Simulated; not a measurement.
# ZrAu2, HSE06 with spin-orbit coupling: a self-consistent calculation at fixed positions

Program: an electronic-structure code (development build), plane waves with its own PAW datasets. The cell is a known structure type with other elements put in, then strained and with its atoms displaced. It was generated, and needn't be a real material.

## Input

Lengths are in Å, energies in eV and positions fractional. Keys for the starting density, mixing and convergence are left out.

```yaml
crystal:
  lattice:
    - [2.21206, 3.868894, -0.000834]
    - [-2.117502, 3.814301, 0.019583]
    - [-0.014714, 0.007801, 3.132269]
  atoms:
    - { symbol: Zr, position: [0.931833, 0.98083, 0.007976] }
    - { symbol: Au, position: [0.32712, 0.376514, 0.516997] }
    - { symbol: Au, position: [0.65329, 0.671136, 0.524603] }
kpoints:
  mp_grid: { grid: [3, 3, 4], shift: [0, 0, 0] }
magnetization:
  noncollinear: true
  spin_orbit: true
scf:
  occupations: { method: fermi_dirac }
hamiltonian:
  pseudopotentials: { kind: paw_fr }
  xc: hse06
basis:
  ecutwfc: 420
```

## Result

The hybrid ran on the mesh above. Its free energy and density were then corrected to a 5×5×6 mesh, by adding the change that a PBE run showed between the two meshes.

- Free energy: -30516.8440 eV per cell, -10172.2813 eV per atom (its zero depends on the PAW datasets)
- Valence electrons: 50
- k-points at the start of the run: 19
- Spin: spinor wavefunctions, with every site's spin moment under 0.01 μB

Electrons near each atom are the smooth valence density's integral over a sphere (radii in Å: Zr 1.40, Au 1.40). The spheres may overlap, only waves up to 11 Å⁻¹ are summed, and the values aren't ionic charges.

| Atom | Electrons |
|---|---|
| Zr 1 | 10.07 |
| Au 2 | 18.39 |
| Au 3 | 18.35 |

Long-wave Fourier components of the smooth valence density, as its integral over the cell times exp(-iG·r), in electrons:

| h k l | d, Å | Re | Im |
|---|---|---|---|
| 1 1 0 | 3.841 | -3.97 | 4.86 |
| 1 0 0 | 3.812 | -7.69 | 2.23 |
| 0 1 0 | 3.731 | -9.12 | 3.38 |
| 0 0 1 | 3.132 | -18.0 | 2.87 |
| 1 1 1 | 2.433 | 11.0 | 0.49 |
| 1 0 -1 | 2.427 | 13.8 | 3.91 |
| 1 1 -1 | 2.421 | 10.1 | 2.71 |
| 1 0 1 | 2.413 | 13.2 | 0.95 |
| 0 1 1 | 2.412 | 14.7 | -2.69 |
| 0 1 -1 | 2.386 | 15.5 | 0.49 |
| 2 1 0 | 2.228 | 18.4 | 2.72 |
| 1 2 0 | 2.180 | 17.9 | -1.37 |
| 1 -1 0 | 2.164 | 18.9 | 4.40 |
| 2 2 0 | 1.920 | -8.04 | 4.32 |

This state isn't known to be the ground state.
